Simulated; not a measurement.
# Ni2As4, r2SCAN0: a self-consistent calculation at fixed positions

Program: an electronic-structure code (development build), plane waves with its own PAW datasets. The cell is a known structure type with other elements put in, at an estimated volume. It was generated, and needn't be a real material.

## Input

Lengths are in Å, energies in eV and positions fractional. Keys for the starting density, mixing and convergence are left out.

```yaml
crystal:
  lattice:
    - [5.297575, 0.0, 0.0]
    - [0.0, 6.034935, 0.0]
    - [0.0, 0.0, 2.897226]
  atoms:
    - { symbol: Ni, position: [0.0, 0.0, 0.0], spin: 2.0 }
    - { symbol: Ni, position: [0.5, 0.5, 0.5], spin: -2.0 }
    - { symbol: As, position: [0.17, 0.3666, 0.0], spin: 0.0 }
    - { symbol: As, position: [0.83, 0.6334, 0.0], spin: 0.0 }
    - { symbol: As, position: [0.67, 0.1334, 0.5], spin: 0.0 }
    - { symbol: As, position: [0.33, 0.8666, 0.5], spin: 0.0 }
kpoints:
  mp_grid: { grid: [4, 3, 6], shift: [0, 0, 0] }
magnetization:
  spin_polarized: true
scf:
  occupations: { method: gaussian, width: 0.0777 }
hamiltonian:
  pseudopotentials: { kind: paw }
  xc: r2scan0
basis:
  ecutwfc: 500
```

## Result

- Free energy: -31140.7261 eV per cell, -5190.1210 eV per atom (its zero depends on the PAW datasets)
- Energy extrapolated to zero smearing: -31140.7256 eV per cell
- Valence electrons: 96
- k-points at the start of the run: 28
- Spin: collinear
- Total spin moment of the cell: about -1.7 μB

Electrons near each atom are the smooth valence density's integral over a sphere (radii in Å: Ni 1.38, As 1.40). The spheres may overlap, only waves up to 11 Å⁻¹ are summed, and the values aren't ionic charges. The spin moments are the program's own, from other spheres that don't overlap.

| Atom | Electrons | Spin moment, μB |
|---|---|---|
| Ni 1 | 18.04 | -0.87 |
| Ni 2 | 18.04 | -0.89 |
| As 3 | 14.25 | -0.01 |
| As 4 | 14.25 | -0.01 |
| As 5 | 14.25 | -0.01 |
| As 6 | 14.25 | -0.01 |

Long-wave Fourier components of the smooth valence density, as its integral over the cell times exp(-iG·r), in electrons:

| h k l | d, Å | Re | Im |
|---|---|---|---|
| 1 1 0 | 3.981 | 15.4 | 0.00 |
| 1 -1 0 | 3.981 | 15.4 | 0.00 |
| 0 2 0 | 3.018 | 23.1 | 0.00 |
| 2 0 0 | 2.649 | 5.79 | 0.00 |
| 1 2 0 | 2.622 | 31.7 | 0.00 |
| 1 -2 0 | 2.622 | -31.7 | 0.00 |
| 0 1 1 | 2.612 | 1.00 | 0.00 |
| 0 1 -1 | 2.612 | 1.00 | 0.00 |
| 1 0 1 | 2.542 | 42.1 | 0.00 |
| 1 0 -1 | 2.542 | 42.1 | 0.00 |
| 2 1 0 | 2.425 | -21.6 | 0.00 |
| 2 -1 0 | 2.425 | 21.6 | 0.00 |
| 1 1 1 | 2.343 | -21.6 | 0.00 |
| 1 1 -1 | 2.343 | -21.6 | 0.00 |

This state isn't known to be the ground state.
